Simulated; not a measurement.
# Pd2Zn2, LDA: a self-consistent calculation at fixed positions

Program: an electronic-structure code (development build), plane waves with its own PAW datasets. The cell is a known structure type with other elements put in, at an estimated volume. It was generated, and needn't be a real material.

## Input

Lengths are in Å, energies in eV and positions fractional. Keys for the starting density, mixing and convergence are left out.

```yaml
crystal:
  lattice:
    - [1.96015908, 3.39509269, 0.0]
    - [-1.96015908, 3.39509269, 0.0]
    - [0.0, 0.0, 6.31997086]
  atoms:
    - { symbol: Pd, position: [0.3333, 0.3334, 0.382], spin: 1, spin_axis: [0.42235, 0.83211, -0.35946] }
    - { symbol: Pd, position: [0.6666, 0.6667, 0.882], spin: 1, spin_axis: [0.93555, -0.23524, -0.26346] }
    - { symbol: Zn, position: [0.3333, 0.3334, 0.0] }
    - { symbol: Zn, position: [0.6666, 0.6667, 0.5] }
kpoints:
  mp_grid: { grid: [5, 5, 3], shift: [0.0, 0.0, 0.5] }
magnetization:
  noncollinear: true
  spin_orbit: false
scf:
  occupations: { method: gaussian, width: 0.0626 }
hamiltonian:
  pseudopotentials: { kind: paw }
  xc: lda
basis:
  ecutwfc: 420
```

## Result

- Free energy: -20179.7344 eV per cell, -5044.9336 eV per atom (its zero depends on the PAW datasets)
- Energy extrapolated to zero smearing: -20179.7344 eV per cell
- Valence electrons: 60
- k-points at the start of the run: 18
- Spin: spinor wavefunctions, with every site's spin moment under 0.01 μB

Electrons near each atom are the smooth valence density's integral over a sphere (radii in Å: Pd 1.40, Zn 1.40). The spheres may overlap, only waves up to 11 Å⁻¹ are summed, and the values aren't ionic charges.

| Atom | Electrons |
|---|---|
| Pd 1 | 17.32 |
| Pd 2 | 17.32 |
| Zn 3 | 11.51 |
| Zn 4 | 11.51 |

Long-wave Fourier components of the smooth valence density, as its integral over the cell times exp(-iG·r), in electrons:

| h k l | d, Å | Re | Im |
|---|---|---|---|
| 0 1 0 | 3.395 | -21.6 | 0.01 |
| 1 0 0 | 3.395 | -21.6 | -0.01 |
| 1 1 0 | 3.395 | -21.6 | 0.00 |
| 0 0 2 | 3.160 | 19.4 | 24.1 |
| 0 1 1 | 2.991 | -13.6 | 0.29 |
| 0 1 -1 | 2.991 | 13.6 | 0.28 |
| 1 0 1 | 2.991 | -13.6 | 0.28 |
| 1 0 -1 | 2.991 | 13.6 | 0.29 |
| 1 1 1 | 2.991 | 13.6 | -0.28 |
| 1 1 -1 | 2.991 | -13.6 | -0.28 |
| 0 1 2 | 2.313 | -7.93 | -9.02 |
| 0 1 -2 | 2.313 | -7.93 | 9.02 |
| 1 0 2 | 2.313 | -7.93 | -9.02 |
| 1 0 -2 | 2.313 | -7.93 | 9.02 |

This state isn't known to be the ground state.
